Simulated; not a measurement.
# Ag2Yb6, a composed functional: a self-consistent calculation at fixed positions

Program: an electronic-structure code (development build), plane waves with its own PAW datasets. The cell is a known structure type with other elements put in, at an estimated volume. It was generated, and needn't be a real material.

## Input

Lengths are in Å, energies in eV and positions fractional. Keys for the starting density, mixing and convergence are left out.

```yaml
crystal:
  lattice:
    - [5.762086, 0.0, 0.0]
    - [0.0, 5.762086, 0.0]
    - [0.0, 0.0, 5.762086]
  atoms:
    - { symbol: Ag, position: [0.0, 0.0, 0.0] }
    - { symbol: Ag, position: [0.5, 0.5, 0.5] }
    - { symbol: Yb, position: [0.25, 0.0, 0.5] }
    - { symbol: Yb, position: [0.5, 0.75, 0.0] }
    - { symbol: Yb, position: [0.75, 0.0, 0.5] }
    - { symbol: Yb, position: [0.5, 0.25, 0.0] }
    - { symbol: Yb, position: [0.0, 0.5, 0.75] }
    - { symbol: Yb, position: [0.0, 0.5, 0.25] }
kpoints:
  mp_grid: { grid: [3, 3, 3], shift: [0.5, 0.5, 0.5] }
magnetization:
  spin_polarized: false
scf:
  occupations: { method: cold, width: 0.0285 }
  lower_state_search: standard
hamiltonian:
  pseudopotentials: { kind: paw }
  xc: { exchange: r2scan, correlation: pbesol }
basis:
  ecutwfc: 500
```

## Result

- Free energy: -98127.4895 eV per cell, -12265.9362 eV per atom (its zero depends on the PAW datasets)
- Energy extrapolated to zero smearing: -98127.4890 eV per cell
- Valence electrons: 182
- k-points at the start of the run: 4
- Spin: not polarised

Electrons near each atom are the smooth valence density's integral over a sphere (radii in Å: Ag 1.40, Yb 1.40). The spheres may overlap, only waves up to 11 Å⁻¹ are summed, and the values aren't ionic charges.

| Atom | Electrons |
|---|---|
| Ag 1 | 18.17 |
| Ag 2 | 18.17 |
| Yb 3 | 22.19 |
| Yb 4 | 22.19 |
| Yb 5 | 22.19 |
| Yb 6 | 22.19 |
| Yb 7 | 22.19 |
| Yb 8 | 22.19 |

Long-wave Fourier components of the smooth valence density, as its integral over the cell times exp(-iG·r), in electrons:

| h k l | d, Å | Re | Im |
|---|---|---|---|
| 0 1 1 | 4.074 | -7.98 | 0.00 |
| 0 1 -1 | 4.074 | -7.98 | 0.00 |
| 1 0 1 | 4.074 | -7.98 | 0.00 |
| 1 0 -1 | 4.074 | -7.98 | 0.00 |
| 1 1 0 | 4.074 | -7.98 | 0.00 |
| 1 -1 0 | 4.074 | -7.98 | 0.00 |
| 0 0 2 | 2.881 | 56.8 | 0.00 |
| 0 2 0 | 2.881 | 56.8 | 0.00 |
| 2 0 0 | 2.881 | 56.8 | 0.00 |
| 0 1 2 | 2.577 | 59.4 | 0.00 |
| 0 1 -2 | 2.577 | 59.4 | 0.00 |
| 0 2 1 | 2.577 | -59.4 | 0.00 |
| 0 2 -1 | 2.577 | -59.4 | 0.00 |
| 1 0 2 | 2.577 | -59.4 | 0.00 |

This state isn't known to be the ground state.
